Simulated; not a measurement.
# Pb2Ca6, a composed functional: a self-consistent calculation at fixed positions

Program: an electronic-structure code (development build), plane waves with its own PAW datasets. The cell is a known structure type with other elements put in, at an estimated volume. It was generated, and needn't be a real material.

## Input

Lengths are in Å, energies in eV and positions fractional. Keys for the starting density, mixing and convergence are left out.

```yaml
crystal:
  lattice:
    - [5.995878, 0.0, 0.0]
    - [0.0, 5.995878, 0.0]
    - [0.0, 0.0, 5.995878]
  atoms:
    - { symbol: Pb, position: [0.0, 0.0, 0.0] }
    - { symbol: Pb, position: [0.5, 0.5, 0.5] }
    - { symbol: Ca, position: [0.25, 0.0, 0.5] }
    - { symbol: Ca, position: [0.5, 0.75, 0.0] }
    - { symbol: Ca, position: [0.75, 0.0, 0.5] }
    - { symbol: Ca, position: [0.5, 0.25, 0.0] }
    - { symbol: Ca, position: [0.0, 0.5, 0.75] }
    - { symbol: Ca, position: [0.0, 0.5, 0.25] }
kpoints:
  mp_grid: { grid: [3, 3, 3], shift: [0.5, 0.5, 0.5] }
magnetization:
  spin_polarized: false
scf:
  occupations: { method: fermi_dirac, width: 0.0674 }
  lower_state_search: "off"
hamiltonian:
  pseudopotentials: { kind: paw }
  xc:
    exchange: { pbe: { weight: 1.0, kappa: 0.749, mu: 0.1601 } }
    correlation: pbe
basis:
  ecutwfc: 420
```

## Result

- Free energy: -34409.0960 eV per cell, -4301.1370 eV per atom (its zero depends on the PAW datasets)
- Energy extrapolated to zero smearing: -34409.0204 eV per cell
- Valence electrons: 88
- k-points at the start of the run: 4
- Spin: not polarised

Electrons near each atom are the smooth valence density's integral over a sphere (radii in Å: Pb 1.40, Ca 1.40). The spheres may overlap, only waves up to 11 Å⁻¹ are summed, and the values aren't ionic charges.

| Atom | Electrons |
|---|---|
| Pb 1 | 12.19 |
| Pb 2 | 12.19 |
| Ca 3 | 8.56 |
| Ca 4 | 8.56 |
| Ca 5 | 8.56 |
| Ca 6 | 8.56 |
| Ca 7 | 8.56 |
| Ca 8 | 8.56 |

Long-wave Fourier components of the smooth valence density, as its integral over the cell times exp(-iG·r), in electrons:

| h k l | d, Å | Re | Im |
|---|---|---|---|
| 0 1 1 | 4.240 | 5.86 | 0.00 |
| 0 1 -1 | 4.240 | 5.86 | 0.00 |
| 1 0 1 | 4.240 | 5.86 | 0.00 |
| 1 0 -1 | 4.240 | 5.86 | 0.00 |
| 1 1 0 | 4.240 | 5.86 | 0.00 |
| 1 -1 0 | 4.240 | 5.86 | 0.00 |
| 0 0 2 | 2.998 | 26.2 | 0.00 |
| 0 2 0 | 2.998 | 26.2 | 0.00 |
| 2 0 0 | 2.998 | 26.2 | 0.00 |
| 0 1 2 | 2.681 | 20.2 | 0.00 |
| 0 1 -2 | 2.681 | 20.2 | 0.00 |
| 0 2 1 | 2.681 | -20.2 | 0.00 |
| 0 2 -1 | 2.681 | -20.2 | 0.00 |
| 1 0 2 | 2.681 | -20.2 | 0.00 |

This state isn't known to be the ground state.
